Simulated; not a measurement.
# GdPd2Al3, PBE0: a self-consistent calculation at fixed positions

Program: an electronic-structure code (development build), plane waves with its own PAW datasets. The cell is strained, with displaced atoms. It was generated, and needn't be a real material.

## Input

Lengths are in Å, energies in eV and positions fractional. Keys for the starting density, mixing and convergence are left out.

```yaml
crystal:
  lattice:
    - [5.269995, 0.028749, -0.149757]
    - [-2.6101, 4.504653, 0.081523]
    - [-0.116478, 0.005968, 4.238073]
  atoms:
    - { symbol: Gd, position: [0.951398, 0.946272, 0.067465], spin: -7.0 }
    - { symbol: Pd, position: [0.296088, 0.603016, 0.034694], spin: 1.0 }
    - { symbol: Pd, position: [0.649032, 0.375983, 0.949315], spin: -1.0 }
    - { symbol: Al, position: [0.521605, 0.019684, 0.426403] }
    - { symbol: Al, position: [0.486354, 0.496453, 0.465585] }
    - { symbol: Al, position: [0.01383, 0.453518, 0.461377] }
kpoints:
  mp_grid: { grid: [2, 2, 3], shift: [0, 0, 0] }
magnetization:
  spin_polarized: true
scf:
  occupations: { method: fermi_dirac, width: 0.0329 }
hamiltonian:
  pseudopotentials: { kind: paw }
  xc: pbe0
basis:
  ecutwfc: 420
```

## Result

The hybrid ran on the mesh above. Its free energy and density were then corrected to a 4×4×4 mesh, by adding the change that a PBE run showed between the two meshes.

- Free energy: -24900.2025 eV per cell, -4150.0338 eV per atom (its zero depends on the PAW datasets)
- Valence electrons: 63
- k-points at the start of the run: 8
- Spin: collinear
- Total spin moment of the cell: about -7.1 μB

Electrons near each atom are the smooth valence density's integral over a sphere (radii in Å: Gd 1.40, Pd 1.40, Al 1.40). The spheres may overlap, only waves up to 11 Å⁻¹ are summed, and the values aren't ionic charges. The spin moments are the program's own, from other spheres that don't overlap.

| Atom | Electrons | Spin moment, μB |
|---|---|---|
| Gd 1 | 15.78 | -7.00 |
| Pd 2 | 17.79 | 0.02 |
| Pd 3 | 17.66 | 0.03 |
| Al 4 | 2.39 | 0.01 |
| Al 5 | 2.84 | 0.01 |
| Al 6 | 2.60 | 0.01 |

Long-wave Fourier components of the smooth valence density, as its integral over the cell times exp(-iG·r), in electrons:

| h k l | d, Å | Re | Im |
|---|---|---|---|
| 1 0 0 | 4.571 | -1.43 | 1.83 |
| 1 -1 0 | 4.527 | 5.00 | -0.51 |
| 0 1 0 | 4.519 | -10.8 | 2.36 |
| 0 0 1 | 4.233 | 35.8 | -5.32 |
| 1 0 -1 | 3.181 | 4.03 | 6.43 |
| 1 -1 -1 | 3.171 | -1.74 | 2.79 |
| 0 1 1 | 3.095 | -2.09 | -2.13 |
| 0 1 -1 | 3.084 | -13.2 | 7.22 |
| 1 0 1 | 3.036 | -4.51 | -4.45 |
| 1 -1 1 | 3.018 | 10.3 | -4.55 |
| 2 -1 0 | 2.632 | 28.1 | 8.10 |
| 1 1 0 | 2.627 | 25.6 | 10.0 |
| 1 -2 0 | 2.602 | 24.9 | -2.74 |
| 2 -1 -1 | 2.293 | 23.4 | 9.11 |

This state isn't known to be the ground state.
